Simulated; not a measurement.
# Pb2Ti2O6, r2SCAN: a self-consistent calculation at fixed positions

Program: an electronic-structure code (development build), plane waves with its own PAW datasets. The cell matches entry 2107530 of the Crystallography Open Database, at 0.994 times its volume per atom.

## Input

Lengths are in Å, energies in eV and positions fractional. Keys for the starting density, mixing and convergence are left out.

```yaml
crystal:
  lattice:
    - [3.95550093, 3.95550093, 0.0]
    - [0.0, 3.95550093, 3.95550093]
    - [3.95550093, 0.0, 3.95550093]
  atoms:
    - { symbol: Pb, position: [0.0, 0.0, 0.0] }
    - { symbol: Pb, position: [0.5, 0.5, 0.5] }
    - { symbol: Ti, position: [0.25, 0.25, 0.25] }
    - { symbol: Ti, position: [0.75, 0.75, 0.75] }
    - { symbol: O, position: [0.0, 0.5, 0.0] }
    - { symbol: O, position: [0.5, 0.0, 0.5] }
    - { symbol: O, position: [0.0, 0.0, 0.5] }
    - { symbol: O, position: [0.5, 0.5, 0.0] }
    - { symbol: O, position: [0.0, 0.5, 0.5] }
    - { symbol: O, position: [0.5, 0.0, 0.0] }
kpoints:
  mp_grid: { grid: [4, 4, 4], shift: [0.0, 0.0, 0.0] }
magnetization:
  spin_polarized: false
scf:
  occupations: { method: fermi_dirac }
hamiltonian:
  pseudopotentials: { kind: paw }
  xc: r2scan
basis:
  ecutwfc: 500
```

## Result

- Free energy: -32271.5044 eV per cell, -3227.1504 eV per atom (its zero depends on the PAW datasets)
- Energy extrapolated to zero smearing: -32271.5044 eV per cell
- Valence electrons: 88
- k-points at the start of the run: 8
- Spin: not polarised

Electrons near each atom are the smooth valence density's integral over a sphere (radii in Å: Pb 1.40, Ti 1.40, O 0.95). The spheres may overlap, only waves up to 11 Å⁻¹ are summed, and the values aren't ionic charges.

| Atom | Electrons |
|---|---|
| Pb 1 | 11.77 |
| Pb 2 | 11.77 |
| Ti 3 | 11.78 |
| Ti 4 | 11.78 |
| O 5 | 5.73 |
| O 6 | 5.73 |
| O 7 | 5.73 |
| O 8 | 5.73 |
| O 9 | 5.73 |
| O 10 | 5.73 |

Long-wave Fourier components of the smooth valence density, as its integral over the cell times exp(-iG·r), in electrons:

| h k l | d, Å | Re | Im |
|---|---|---|---|
| 0 1 1 | 3.955 | -8.70 | 0.00 |
| 1 0 1 | 3.955 | -8.70 | 0.00 |
| 1 1 0 | 3.955 | -8.70 | 0.00 |
| 0 1 -1 | 2.797 | 18.6 | 0.00 |
| 1 0 -1 | 2.797 | 18.6 | 0.00 |
| 1 1 2 | 2.797 | 18.6 | 0.00 |
| 1 2 1 | 2.797 | 18.6 | 0.00 |
| 1 -1 0 | 2.797 | 18.6 | 0.00 |
| 2 1 1 | 2.797 | 18.6 | 0.00 |
| 0 0 2 | 2.284 | 21.2 | 0.00 |
| 0 2 0 | 2.284 | 21.2 | 0.00 |
| 2 0 0 | 2.284 | 21.2 | 0.00 |
| 2 2 2 | 2.284 | 21.2 | 0.00 |
| 0 2 2 | 1.978 | 35.8 | 0.00 |

This state isn't known to be the ground state.
